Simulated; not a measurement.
# TlRbN3O6, r2SCAN with spin-orbit coupling: a self-consistent calculation at fixed positions

Program: an electronic-structure code (development build), plane waves with its own PAW datasets. The cell is a known structure type with other elements put in, at an estimated volume. It was generated, and needn't be a real material.

## Input

Lengths are in Å, energies in eV and positions fractional. Keys for the starting density, mixing and convergence are left out.

```yaml
crystal:
  lattice:
    - [5.619787, 0.0, 0.0]
    - [0.0, 5.619787, 0.0]
    - [0.0, 0.0, 5.619787]
  atoms:
    - { symbol: Tl, position: [0.0, 0.0, 0.0] }
    - { symbol: Rb, position: [0.5, 0.5, 0.5] }
    - { symbol: "N", position: [0.0, 0.5, 0.5] }
    - { symbol: "N", position: [0.5, 0.0, 0.5] }
    - { symbol: "N", position: [0.5, 0.5, 0.0] }
    - { symbol: O, position: [0.0, 0.24, 0.5] }
    - { symbol: O, position: [0.0, 0.76, 0.5] }
    - { symbol: O, position: [0.5, 0.0, 0.24] }
    - { symbol: O, position: [0.5, 0.0, 0.76] }
    - { symbol: O, position: [0.24, 0.5, 0.0] }
    - { symbol: O, position: [0.76, 0.5, 0.0] }
kpoints:
  mp_grid: { grid: [3, 3, 3], shift: [0.5, 0.5, 0.5] }
magnetization:
  noncollinear: true
  spin_orbit: true
scf:
  occupations: { method: methfessel_paxton, width: 0.1973 }
hamiltonian:
  pseudopotentials: { kind: paw_fr }
  xc: r2scan
basis:
  ecutwfc: 500
```

## Result

- Free energy: -19239.2559 eV per cell, -1749.0233 eV per atom (its zero depends on the PAW datasets)
- Energy extrapolated to zero smearing: -19239.2495 eV per cell
- Valence electrons: 73
- k-points at the start of the run: 4
- Spin: spinor wavefunctions, with every site's spin moment under 0.01 μB

Electrons near each atom are the smooth valence density's integral over a sphere (radii in Å: Tl 1.40, Rb 1.40, N 1.02, O 0.95). The spheres may overlap, only waves up to 11 Å⁻¹ are summed, and the values aren't ionic charges.

| Atom | Electrons |
|---|---|
| Tl 1 | 11.05 |
| Rb 2 | 7.51 |
| N 3 | 4.86 |
| N 4 | 4.86 |
| N 5 | 4.86 |
| O 6 | 5.47 |
| O 7 | 5.47 |
| O 8 | 5.47 |
| O 9 | 5.47 |
| O 10 | 5.47 |
| O 11 | 5.47 |

Long-wave Fourier components of the smooth valence density, as its integral over the cell times exp(-iG·r), in electrons:

| h k l | d, Å | Re | Im |
|---|---|---|---|
| 0 0 1 | 5.620 | -0.07 | 0.00 |
| 0 1 0 | 5.620 | -0.07 | 0.00 |
| 1 0 0 | 5.620 | -0.07 | 0.00 |
| 0 1 1 | 3.974 | 0.61 | 0.00 |
| 0 1 -1 | 3.974 | 0.61 | 0.00 |
| 1 0 1 | 3.974 | 0.61 | 0.00 |
| 1 0 -1 | 3.974 | 0.61 | 0.00 |
| 1 1 0 | 3.974 | 0.61 | 0.00 |
| 1 -1 0 | 3.974 | 0.61 | 0.00 |
| 1 1 1 | 3.245 | 11.1 | 0.00 |
| 1 1 -1 | 3.245 | 11.1 | 0.00 |
| 1 -1 1 | 3.245 | 11.1 | 0.00 |
| 1 -1 -1 | 3.245 | 11.1 | 0.00 |
| 0 0 2 | 2.810 | 27.0 | 0.00 |

A later search on this cell and these settings reached a state 192 meV per atom lower, so the state above isn't the ground state.
